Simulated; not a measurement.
# O6Br2Co2Sr4, PBE: a self-consistent calculation at fixed positions

Program: an electronic-structure code (development build), plane waves with its own PAW datasets. The cell is a known structure type with other elements put in, then strained and with its atoms displaced. It was generated, and needn't be a real material.

## Input

Lengths are in Å, energies in eV and positions fractional. Keys for the starting density, mixing and convergence are left out.

```yaml
crystal:
  lattice:
    - [3.826188, 0.000219, -0.002022]
    - [0.000219, 3.829379, 0.002899]
    - [-0.007403, 0.010615, 14.001664]
  atoms:
    - { symbol: O, position: [0.270194, 0.747936, 0.227564] }
    - { symbol: O, position: [0.760217, 0.221337, 0.217333] }
    - { symbol: O, position: [0.751374, 0.216126, 0.773612] }
    - { symbol: O, position: [0.271555, 0.757982, 0.760114] }
    - { symbol: Br, position: [0.318489, 0.252145, 0.41679] }
    - { symbol: Br, position: [0.770679, 0.81802, 0.576028] }
    - { symbol: Co, position: [0.264732, 0.26453, 0.19886] }
    - { symbol: Co, position: [0.772294, 0.714355, 0.792469] }
    - { symbol: Sr, position: [0.759253, 0.789642, 0.100394] }
    - { symbol: Sr, position: [0.250796, 0.295387, 0.893878] }
    - { symbol: O, position: [0.260004, 0.197485, 0.069191] }
    - { symbol: O, position: [0.73745, 0.73805, 0.927407] }
    - { symbol: Sr, position: [0.69365, 0.739281, 0.343985] }
    - { symbol: Sr, position: [0.239119, 0.291836, 0.646589] }
kpoints:
  mp_grid: { grid: [5, 5, 2], shift: [0.0, 0.5, 0.5] }
magnetization:
  spin_polarized: false
scf:
  occupations: { method: fermi_dirac }
  lower_state_search: "off"
hamiltonian:
  pseudopotentials: { kind: paw }
  xc: pbe
basis:
  ecutwfc: 420
```

## Result

- Free energy: -33410.4342 eV per cell, -2386.4596 eV per atom (its zero depends on the PAW datasets)
- Energy extrapolated to zero smearing: -33410.3568 eV per cell
- Valence electrons: 124
- k-points at the start of the run: 25
- Spin: not polarised

Electrons near each atom are the smooth valence density's integral over a sphere (radii in Å: O 0.95, Br 1.40, Co 1.39, Sr 1.40). The spheres may overlap, only waves up to 11 Å⁻¹ are summed, and the values aren't ionic charges.

| Atom | Electrons |
|---|---|
| O 1 | 5.70 |
| O 2 | 5.69 |
| O 3 | 5.68 |
| O 4 | 5.67 |
| Br 5 | 6.34 |
| Br 6 | 6.30 |
| Co 7 | 17.56 |
| Co 8 | 17.40 |
| Sr 9 | 8.24 |
| Sr 10 | 8.15 |
| O 11 | 5.65 |
| O 12 | 5.61 |
| Sr 13 | 8.34 |
| Sr 14 | 8.24 |

Long-wave Fourier components of the smooth valence density, as its integral over the cell times exp(-iG·r), in electrons:

| h k l | d, Å | Re | Im |
|---|---|---|---|
| 0 0 1 | 14.002 | 16.1 | 0.17 |
| 0 0 2 | 7.001 | -35.6 | -2.65 |
| 0 0 3 | 4.667 | -21.3 | -1.77 |
| 0 1 0 | 3.829 | -1.39 | 0.06 |
| 1 0 0 | 3.826 | -3.58 | 0.02 |
| 0 1 1 | 3.695 | -17.6 | -4.83 |
| 0 1 -1 | 3.692 | 17.3 | 3.33 |
| 1 0 -1 | 3.692 | 19.1 | -5.29 |
| 1 0 1 | 3.690 | -16.1 | 5.73 |
| 0 0 4 | 3.500 | 3.33 | 1.27 |
| 0 1 2 | 3.362 | -12.1 | -6.50 |
| 1 0 -2 | 3.359 | 16.2 | 2.19 |
| 0 1 -2 | 3.357 | 19.5 | 3.94 |
| 1 0 2 | 3.356 | -16.0 | -2.74 |

This state isn't known to be the ground state.
